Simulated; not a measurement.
# LaAs2O6, PBE: a self-consistent calculation at fixed positions

Program: an electronic-structure code (development build), plane waves with its own PAW datasets. The cell is a known structure type with other elements put in, then strained and with its atoms displaced. It was generated, and needn't be a real material.

## Input

Lengths are in Å, energies in eV and positions fractional. Keys for the starting density, mixing and convergence are left out.

```yaml
crystal:
  lattice:
    - [5.280906, -0.026403, 0.035898]
    - [-2.663319, 4.614433, -0.025374]
    - [0.034402, -0.008217, 5.057347]
  atoms:
    - { symbol: La, position: [0.005427, 0.996444, 0.016228] }
    - { symbol: As, position: [0.332277, 0.666412, 0.515716] }
    - { symbol: As, position: [0.670695, 0.351436, 0.49827] }
    - { symbol: O, position: [0.372028, 0.014125, 0.275565] }
    - { symbol: O, position: [0.018346, 0.373141, 0.297999] }
    - { symbol: O, position: [0.639201, 0.616203, 0.275929] }
    - { symbol: O, position: [0.993767, 0.632552, 0.703141] }
    - { symbol: O, position: [0.614252, 0.993369, 0.708979] }
    - { symbol: O, position: [0.388423, 0.386682, 0.706186] }
kpoints:
  mp_grid: { grid: [4, 4, 4], shift: [0.5, 0.5, 0.5] }
magnetization:
  spin_polarized: false
scf:
  occupations: { method: fermi_dirac }
  lower_state_search: "off"
hamiltonian:
  pseudopotentials: { kind: paw }
  xc: pbe
basis:
  ecutwfc: 420
```

## Result

- Free energy: -19367.5292 eV per cell, -2151.9477 eV per atom (its zero depends on the PAW datasets)
- Energy extrapolated to zero smearing: -19367.4778 eV per cell
- Valence electrons: 77
- k-points at the start of the run: 32
- Spin: not polarised

Electrons near each atom are the smooth valence density's integral over a sphere (radii in Å: La 1.40, As 1.40, O 0.95). The spheres may overlap, only waves up to 11 Å⁻¹ are summed, and the values aren't ionic charges.

| Atom | Electrons |
|---|---|
| La 1 | 8.18 |
| As 2 | 14.76 |
| As 3 | 14.88 |
| O 4 | 5.63 |
| O 5 | 5.66 |
| O 6 | 5.69 |
| O 7 | 5.71 |
| O 8 | 5.65 |
| O 9 | 5.71 |

Long-wave Fourier components of the smooth valence density, as its integral over the cell times exp(-iG·r), in electrons:

| h k l | d, Å | Re | Im |
|---|---|---|---|
| 0 0 1 | 5.057 | -25.5 | 0.04 |
| 0 1 0 | 4.601 | -11.1 | 0.85 |
| 1 -1 0 | 4.600 | -7.75 | -2.09 |
| 1 0 0 | 4.560 | -9.62 | -0.21 |
| 1 -1 1 | 3.426 | 14.2 | -1.58 |
| 0 1 -1 | 3.409 | 19.9 | 0.71 |
| 1 0 1 | 3.404 | 15.5 | -1.81 |
| 0 1 1 | 3.398 | 15.7 | -1.03 |
| 1 -1 -1 | 3.380 | 16.9 | 1.58 |
| 1 0 -1 | 3.370 | 14.6 | 1.42 |
| 1 -2 0 | 2.664 | 8.42 | 1.57 |
| 1 1 0 | 2.641 | 9.30 | -1.07 |
| 2 -1 0 | 2.640 | 11.2 | 1.52 |
| 0 0 2 | 2.529 | -0.39 | -3.54 |

This state isn't known to be the ground state.
